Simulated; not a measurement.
# K2CaC2N6, PBE: a self-consistent calculation at fixed positions

Program: an electronic-structure code (development build), plane waves with its own PAW datasets. The cell is a known structure type with other elements put in, then strained and with its atoms displaced. It was generated, and needn't be a real material.

## Input

Lengths are in Å, energies in eV and positions fractional. Keys for the starting density, mixing and convergence are left out.

```yaml
crystal:
  lattice:
    - [5.276414, 0.002602, -0.02327]
    - [-2.635953, 4.786221, 0.021565]
    - [-2.663604, 1.607421, 6.11094]
  atoms:
    - { symbol: K, position: [0.222182, 0.770363, 0.638328] }
    - { symbol: K, position: [0.809298, 0.234752, 0.371944] }
    - { symbol: Ca, position: [0.985321, 0.003534, 0.998249] }
    - { symbol: C, position: [0.574016, 0.440144, 0.741836] }
    - { symbol: C, position: [0.409105, 0.576797, 0.234839] }
    - { symbol: "N", position: [0.728061, 0.28427, 0.776724] }
    - { symbol: "N", position: [0.729245, 0.710518, 0.75023] }
    - { symbol: "N", position: [0.321424, 0.293347, 0.761107] }
    - { symbol: "N", position: [0.258922, 0.73305, 0.222559] }
    - { symbol: "N", position: [0.701657, 0.706197, 0.263786] }
    - { symbol: "N", position: [0.297904, 0.314847, 0.239383] }
kpoints:
  mp_grid: { grid: [4, 4, 3], shift: [0.5, 0.0, 0.5] }
magnetization:
  spin_polarized: false
scf:
  occupations: { method: fermi_dirac }
  lower_state_search: "off"
hamiltonian:
  pseudopotentials: { kind: paw }
  xc: pbe
basis:
  ecutwfc: 420
```

## Result

- Free energy: -7693.3520 eV per cell, -699.3956 eV per atom (its zero depends on the PAW datasets)
- Energy extrapolated to zero smearing: -7693.2097 eV per cell
- Valence electrons: 66
- k-points at the start of the run: 24
- Spin: not polarised

Electrons near each atom are the smooth valence density's integral over a sphere (radii in Å: K 1.40, Ca 1.40, C 1.06, N 1.02). The spheres may overlap, only waves up to 11 Å⁻¹ are summed, and the values aren't ionic charges.

| Atom | Electrons |
|---|---|
| K 1 | 7.91 |
| K 2 | 7.91 |
| Ca 3 | 8.75 |
| C 4 | 5.88 |
| C 5 | 5.61 |
| N 6 | 4.98 |
| N 7 | 5.05 |
| N 8 | 5.24 |
| N 9 | 4.92 |
| N 10 | 5.01 |
| N 11 | 5.17 |

Long-wave Fourier components of the smooth valence density, as its integral over the cell times exp(-iG·r), in electrons:

| h k l | d, Å | Re | Im |
|---|---|---|---|
| 0 0 1 | 6.096 | 0.19 | 0.41 |
| 0 1 0 | 4.627 | -2.75 | 0.41 |
| 1 -1 -1 | 4.489 | 2.19 | 0.01 |
| 1 0 0 | 4.476 | 0.22 | 0.39 |
| 0 1 1 | 4.249 | 6.85 | -0.18 |
| 1 0 -1 | 4.135 | 6.64 | 0.56 |
| 1 -1 0 | 4.107 | 6.98 | 0.68 |
| 0 1 -1 | 3.300 | 3.88 | -0.76 |
| 1 -1 -2 | 3.265 | -0.20 | 1.05 |
| 1 0 1 | 3.242 | 1.72 | -1.41 |
| 0 0 2 | 3.048 | -19.7 | 0.17 |
| 0 1 2 | 2.912 | 25.4 | -0.87 |
| 1 0 -2 | 2.876 | 25.2 | -0.19 |
| 1 -1 1 | 2.854 | 19.3 | 0.32 |

This state isn't known to be the ground state.
